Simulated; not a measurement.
# B2Ir3Er, PBE: a self-consistent calculation at fixed positions

Program: an electronic-structure code (development build), plane waves with its own PAW datasets. The cell is strained, with displaced atoms. It was generated, and needn't be a real material.

## Input

Lengths are in Å, energies in eV and positions fractional. Keys for the starting density, mixing and convergence are left out.

```yaml
crystal:
  lattice:
    - [5.353168, -0.028734, 0.06117]
    - [2.701496, -4.63082, 0.080166]
    - [0.029209, 0.032434, -2.996945]
  atoms:
    - { symbol: B, position: [0.339481, 0.307752, 0.97263] }
    - { symbol: B, position: [0.662645, 0.662717, 0.084171] }
    - { symbol: Ir, position: [0.494491, 0.484123, 0.537467] }
    - { symbol: Ir, position: [0.031402, 0.466773, 0.584019] }
    - { symbol: Ir, position: [0.476082, 0.020152, 0.459032] }
    - { symbol: Er, position: [0.003708, 0.99206, 0.848969] }
kpoints:
  mp_grid: { grid: [4, 4, 6], shift: [0.0, 0.0, 0.5] }
magnetization:
  spin_polarized: false
scf:
  occupations: { method: fermi_dirac }
  lower_state_search: "off"
hamiltonian:
  pseudopotentials: { kind: paw }
  xc: pbe
basis:
  ecutwfc: 420
```

## Result

- Free energy: -48203.9672 eV per cell, -8033.9945 eV per atom (its zero depends on the PAW datasets)
- Energy extrapolated to zero smearing: -48203.6759 eV per cell
- Valence electrons: 79
- k-points at the start of the run: 48
- Spin: not polarised

Electrons near each atom are the smooth valence density's integral over a sphere (radii in Å: B 1.15, Ir 1.40, Er 1.40). The spheres may overlap, only waves up to 11 Å⁻¹ are summed, and the values aren't ionic charges.

| Atom | Electrons |
|---|---|
| B 1 | 4.17 |
| B 2 | 3.28 |
| Ir 3 | 16.61 |
| Ir 4 | 16.80 |
| Ir 5 | 16.90 |
| Er 6 | 20.32 |

Long-wave Fourier components of the smooth valence density, as its integral over the cell times exp(-iG·r), in electrons:

| h k l | d, Å | Re | Im |
|---|---|---|---|
| 1 1 0 | 4.653 | 2.22 | 1.63 |
| 0 1 0 | 4.615 | 2.99 | -5.12 |
| 1 0 0 | 4.609 | 2.27 | -5.54 |
| 0 0 1 | 2.997 | -16.8 | 16.3 |
| 1 2 0 | 2.680 | 6.69 | 2.22 |
| 2 1 0 | 2.677 | 6.87 | 1.92 |
| 1 -1 0 | 2.655 | 7.64 | -0.67 |
| 0 1 -1 | 2.538 | 12.7 | 0.89 |
| 1 1 -1 | 2.533 | 14.7 | -11.0 |
| 1 0 1 | 2.523 | 16.8 | 17.5 |
| 1 1 1 | 2.506 | 12.3 | 9.85 |
| 1 0 -1 | 2.502 | 13.7 | -12.3 |
| 0 1 1 | 2.489 | 14.3 | 5.93 |
| 2 2 0 | 2.326 | 32.8 | 2.85 |

This state isn't known to be the ground state.
